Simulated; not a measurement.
# Na4H8P4, r2SCAN: a self-consistent calculation at fixed positions

Program: an electronic-structure code (development build), plane waves with its own PAW datasets. The cell is a known structure type with other elements put in, at an estimated volume, with no exact symmetry. It was generated, and needn't be a real material.

## Input

Lengths are in Å, energies in eV and positions fractional. Keys for the starting density, mixing and convergence are left out.

```yaml
crystal:
  lattice:
    - [5.21992245, -0.03700861, 0.06071242]
    - [-0.04850604, 7.06362769, 0.02142988]
    - [0.05850341, 0.01575521, 5.09233204]
  atoms:
    - { symbol: Na, position: [0.567199, 0.869644, 0.012064] }
    - { symbol: Na, position: [0.443001, 0.123793, 0.518944] }
    - { symbol: Na, position: [0.919534, 0.371317, 0.504009] }
    - { symbol: Na, position: [0.07942, 0.632093, 0.014019] }
    - { symbol: H, position: [0.381797, 0.160518, 0.088689] }
    - { symbol: H, position: [0.610782, 0.839134, 0.579436] }
    - { symbol: H, position: [0.109827, 0.663136, 0.578812] }
    - { symbol: H, position: [0.891581, 0.337098, 0.09516] }
    - { symbol: H, position: [0.957112, 0.91578, 0.160148] }
    - { symbol: H, position: [0.049946, 0.089826, 0.657518] }
    - { symbol: H, position: [0.544169, 0.418015, 0.663059] }
    - { symbol: H, position: [0.466801, 0.590839, 0.154409] }
    - { symbol: P, position: [0.057419, 0.128263, 0.998809] }
    - { symbol: P, position: [0.932691, 0.868688, 0.507241] }
    - { symbol: P, position: [0.434334, 0.635258, 0.501127] }
    - { symbol: P, position: [0.562686, 0.381017, 0.991223] }
kpoints:
  mp_grid: { grid: [4, 3, 4], shift: [0.0, 0.0, 0.0] }
magnetization:
  spin_polarized: false
scf:
  occupations: { method: fermi_dirac }
  lower_state_search: "off"
hamiltonian:
  pseudopotentials: { kind: paw }
  xc: r2scan
basis:
  ecutwfc: 500
```

## Result

- Free energy: -9113.3351 eV per cell, -569.5834 eV per atom (its zero depends on the PAW datasets)
- Energy extrapolated to zero smearing: -9113.3275 eV per cell
- Valence electrons: 64
- k-points at the start of the run: 26
- Spin: not polarised

Electrons near each atom are the smooth valence density's integral over a sphere (radii in Å: Na 1.40, H 0.66, P 1.39). The spheres may overlap, only waves up to 11 Å⁻¹ are summed, and the values aren't ionic charges.

| Atom | Electrons |
|---|---|
| Na 1 | 8.32 |
| Na 2 | 8.31 |
| Na 3 | 8.33 |
| Na 4 | 8.32 |
| H 5 | 0.61 |
| H 6 | 0.65 |
| H 7 | 0.63 |
| H 8 | 0.62 |
| H 9 | 0.62 |
| H 10 | 0.62 |
| H 11 | 0.64 |
| H 12 | 0.63 |
| P 13 | 4.56 |
| P 14 | 4.58 |
| P 15 | 4.59 |
| P 16 | 4.56 |

Long-wave Fourier components of the smooth valence density, as its integral over the cell times exp(-iG·r), in electrons:

| h k l | d, Å | Re | Im |
|---|---|---|---|
| 0 1 0 | 7.063 | 0.15 | 0.75 |
| 1 0 0 | 5.218 | -0.71 | 0.65 |
| 0 0 1 | 5.091 | -0.05 | 0.16 |
| 1 -1 0 | 4.226 | -10.5 | 0.35 |
| 1 1 0 | 4.169 | -8.32 | -0.14 |
| 0 1 1 | 4.143 | 1.40 | 11.8 |
| 0 1 -1 | 4.118 | -1.92 | 10.9 |
| 1 0 1 | 3.687 | 0.23 | -2.16 |
| 1 0 -1 | 3.603 | 0.06 | -0.62 |
| 0 2 0 | 3.531 | -1.68 | -0.04 |
| 1 -1 1 | 3.276 | 2.19 | 6.16 |
| 1 1 1 | 3.261 | 0.36 | 5.07 |
| 1 -1 -1 | 3.228 | -0.17 | 5.31 |
| 1 1 -1 | 3.191 | 0.14 | 5.07 |

This state isn't known to be the ground state.
